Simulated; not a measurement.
# NaSn2As2Cs2H4Mg, r2SCAN: a self-consistent calculation at fixed positions

Program: an electronic-structure code (development build), plane waves with its own PAW datasets. The cell is a stack of two films. It was generated, and needn't be a real material.

## Input

Lengths are in Å, energies in eV and positions fractional. Keys for the starting density, mixing and convergence are left out.

```yaml
crystal:
  lattice:
    - [4.069992, 0.025161, -0.004994]
    - [1.978946, -9.219514, -0.054374]
    - [-0.009083, 0.042351, 7.54928]
  atoms:
    - { symbol: Na, position: [0.984984, 0.088889, 0.19947] }
    - { symbol: Sn, position: [0.80002, 0.449199, 0.245708] }
    - { symbol: Sn, position: [0.153596, 0.694356, 0.192894] }
    - { symbol: As, position: [0.589451, 0.877135, 0.225047] }
    - { symbol: As, position: [0.379485, 0.308609, 0.18511] }
    - { symbol: Cs, position: [0.437456, 0.925617, 0.603402] }
    - { symbol: Cs, position: [0.714095, 0.392243, 0.75539] }
    - { symbol: H, position: [0.488955, 0.722025, 0.908156] }
    - { symbol: H, position: [0.029047, 0.650312, 0.669511] }
    - { symbol: Mg, position: [0.04122, 0.719934, 0.903874] }
    - { symbol: H, position: [0.233742, 0.318841, 0.512287] }
    - { symbol: H, position: [0.910195, 0.004846, 0.843758] }
kpoints:
  mp_grid: { grid: [5, 2, 3], shift: [0.0, 0.0, 0.5] }
magnetization:
  spin_polarized: false
scf:
  occupations: { method: fermi_dirac, width: 0.0645 }
  lower_state_search: "off"
hamiltonian:
  pseudopotentials: { kind: paw }
  xc: r2scan
basis:
  ecutwfc: 500
```

## Result

- Free energy: -36652.7912 eV per cell, -3054.3993 eV per atom (its zero depends on the PAW datasets)
- Energy extrapolated to zero smearing: -36652.7552 eV per cell
- Valence electrons: 99
- k-points at the start of the run: 16
- Spin: not polarised

Electrons near each atom are the smooth valence density's integral over a sphere (radii in Å: Na 1.40, Sn 1.40, As 1.40, Cs 1.40, H 0.66, Mg 1.40). The spheres may overlap, only waves up to 11 Å⁻¹ are summed, and the values aren't ionic charges.

| Atom | Electrons |
|---|---|
| Na 1 | 8.30 |
| Sn 2 | 12.38 |
| Sn 3 | 12.43 |
| As 4 | 14.10 |
| As 5 | 14.21 |
| Cs 6 | 6.73 |
| Cs 7 | 6.70 |
| H 8 | 0.66 |
| H 9 | 0.62 |
| Mg 10 | 9.26 |
| H 11 | 0.56 |
| H 12 | 0.59 |

Long-wave Fourier components of the smooth valence density, as its integral over the cell times exp(-iG·r), in electrons:

| h k l | d, Å | Re | Im |
|---|---|---|---|
| 0 1 0 | 9.231 | -5.50 | 9.08 |
| 0 0 1 | 7.549 | 17.0 | -39.6 |
| 0 1 -1 | 5.876 | -1.56 | 3.70 |
| 0 1 1 | 5.812 | -8.23 | 6.09 |
| 0 2 0 | 4.616 | -9.25 | 19.4 |
| 1 0 0 | 3.985 | 0.53 | 0.26 |
| 1 1 0 | 3.964 | -2.80 | 5.70 |
| 0 2 -1 | 3.958 | -20.8 | -7.28 |
| 0 2 1 | 3.918 | -3.97 | -2.73 |
| 0 0 2 | 3.775 | -41.6 | -19.1 |
| 1 0 -1 | 3.524 | 8.27 | -7.81 |
| 1 0 1 | 3.524 | 6.68 | 0.85 |
| 1 1 -1 | 3.517 | 3.40 | 6.69 |
| 0 1 -2 | 3.507 | 11.6 | 8.01 |

This state isn't known to be the ground state.
